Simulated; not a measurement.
# Cr3Bi, HSE06: a self-consistent calculation at fixed positions

Program: an electronic-structure code (development build), plane waves with its own PAW datasets. The cell is a known structure type with other elements put in, at an estimated volume. It was generated, and needn't be a real material.

## Input

Lengths are in Å, energies in eV and positions fractional. Keys for the starting density, mixing and convergence are left out.

```yaml
crystal:
  lattice:
    - [4.057111, 0.0, 0.0]
    - [0.0, 4.057111, 0.0]
    - [0.0, 0.0, 4.057111]
  atoms:
    - { symbol: Cr, position: [0.0, 0.5, 0.5] }
    - { symbol: Cr, position: [0.5, 0.0, 0.5] }
    - { symbol: Cr, position: [0.5, 0.5, 0.0] }
    - { symbol: Bi, position: [0.0, 0.0, 0.0] }
kpoints:
  mp_grid: { grid: [3, 3, 3], shift: [0, 0, 0] }
magnetization:
  spin_polarized: false
scf:
  occupations: { method: fermi_dirac }
hamiltonian:
  pseudopotentials: { kind: paw }
  xc: hse06
basis:
  ecutwfc: 420
```

## Result

The hybrid ran on the mesh above. Its free energy and density were then corrected to a 5×5×5 mesh, by adding the change that a PBE run showed between the two meshes.

- Free energy: -22523.5849 eV per cell, -5630.8962 eV per atom (its zero depends on the PAW datasets)
- Valence electrons: 57
- k-points at the start of the run: 4
- Spin: not polarised

Electrons near each atom are the smooth valence density's integral over a sphere (radii in Å: Cr 1.40, Bi 1.40). The spheres may overlap, only waves up to 11 Å⁻¹ are summed, and the values aren't ionic charges.

| Atom | Electrons |
|---|---|
| Cr 1 | 13.20 |
| Cr 2 | 13.20 |
| Cr 3 | 13.20 |
| Bi 4 | 13.11 |

Long-wave Fourier components of the smooth valence density, as its integral over the cell times exp(-iG·r), in electrons:

| h k l | d, Å | Re | Im |
|---|---|---|---|
| 0 0 1 | 4.057 | -0.83 | 0.00 |
| 0 1 0 | 4.057 | -0.83 | 0.00 |
| 1 0 0 | 4.057 | -0.83 | 0.00 |
| 0 1 1 | 2.869 | -1.53 | 0.00 |
| 0 1 -1 | 2.869 | -1.53 | 0.00 |
| 1 0 1 | 2.869 | -1.53 | 0.00 |
| 1 0 -1 | 2.869 | -1.53 | 0.00 |
| 1 1 0 | 2.869 | -1.53 | 0.00 |
| 1 -1 0 | 2.869 | -1.53 | 0.00 |
| 1 1 1 | 2.342 | 28.6 | 0.00 |
| 1 1 -1 | 2.342 | 28.6 | 0.00 |
| 1 -1 1 | 2.342 | 28.6 | 0.00 |
| 1 -1 -1 | 2.342 | 28.6 | 0.00 |
| 0 0 2 | 2.029 | 24.4 | 0.00 |

This state isn't known to be the ground state.
